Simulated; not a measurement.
# YAl2Ge2, a composed functional: a self-consistent calculation at fixed positions

Program: an electronic-structure code (development build), plane waves with its own PAW datasets. The cell is a known structure type with other elements put in, then strained and with its atoms displaced. It was generated, and needn't be a real material.

## Input

Lengths are in Å, energies in eV and positions fractional. Keys for the starting density, mixing and convergence are left out.

```yaml
crystal:
  lattice:
    - [4.136733, -0.004008, 0.015253]
    - [-2.071838, 3.588267, 0.009596]
    - [0.023973, 0.031257, 6.456335]
  atoms:
    - { symbol: "Y", position: [0.949944, 0.02306, 0.00389] }
    - { symbol: Al, position: [0.391698, 0.719486, 0.664501] }
    - { symbol: Al, position: [0.684804, 0.395967, 0.415711] }
    - { symbol: Ge, position: [0.381644, 0.663243, 0.240424] }
    - { symbol: Ge, position: [0.594596, 0.291749, 0.758403] }
kpoints:
  mp_grid: { grid: [5, 5, 3], shift: [0.0, 0.5, 0.5] }
magnetization:
  spin_polarized: false
scf:
  occupations: { method: fermi_dirac }
  lower_state_search: "off"
hamiltonian:
  pseudopotentials: { kind: paw }
  xc:
    exchange: { pbe: { weight: 1.0, kappa: 0.485, mu: 0.1749 } }
    correlation: pbe
basis:
  ecutwfc: 420
```

## Result

- Free energy: -13410.4694 eV per cell, -2682.0939 eV per atom (its zero depends on the PAW datasets)
- Energy extrapolated to zero smearing: -13410.4439 eV per cell
- Valence electrons: 45
- k-points at the start of the run: 38
- Spin: not polarised

Electrons near each atom are the smooth valence density's integral over a sphere (radii in Å: Y 1.40, Al 1.40, Ge 1.40). The spheres may overlap, only waves up to 11 Å⁻¹ are summed, and the values aren't ionic charges.

| Atom | Electrons |
|---|---|
| Y 1 | 9.08 |
| Al 2 | 2.42 |
| Al 3 | 2.29 |
| Ge 4 | 13.29 |
| Ge 5 | 13.62 |

Long-wave Fourier components of the smooth valence density, as its integral over the cell times exp(-iG·r), in electrons:

| h k l | d, Å | Re | Im |
|---|---|---|---|
| 0 0 1 | 6.456 | 7.61 | 0.53 |
| 1 -1 0 | 3.587 | -0.53 | 3.15 |
| 0 1 0 | 3.586 | -2.91 | -1.80 |
| 1 0 0 | 3.580 | -11.8 | 1.00 |
| 0 0 2 | 3.228 | -14.5 | -0.44 |
| 0 1 1 | 3.148 | 23.0 | 1.87 |
| 1 0 1 | 3.146 | -6.89 | -0.03 |
| 1 -1 1 | 3.137 | 23.4 | 1.21 |
| 1 -1 -1 | 3.133 | -13.7 | 4.40 |
| 0 1 -1 | 3.122 | -12.0 | -3.36 |
| 1 0 -1 | 3.116 | 16.4 | 2.67 |
| 1 0 2 | 2.411 | 15.7 | 2.10 |
| 0 1 2 | 2.411 | 12.0 | 0.37 |
| 1 -1 2 | 2.401 | 9.79 | 1.15 |

This state isn't known to be the ground state.
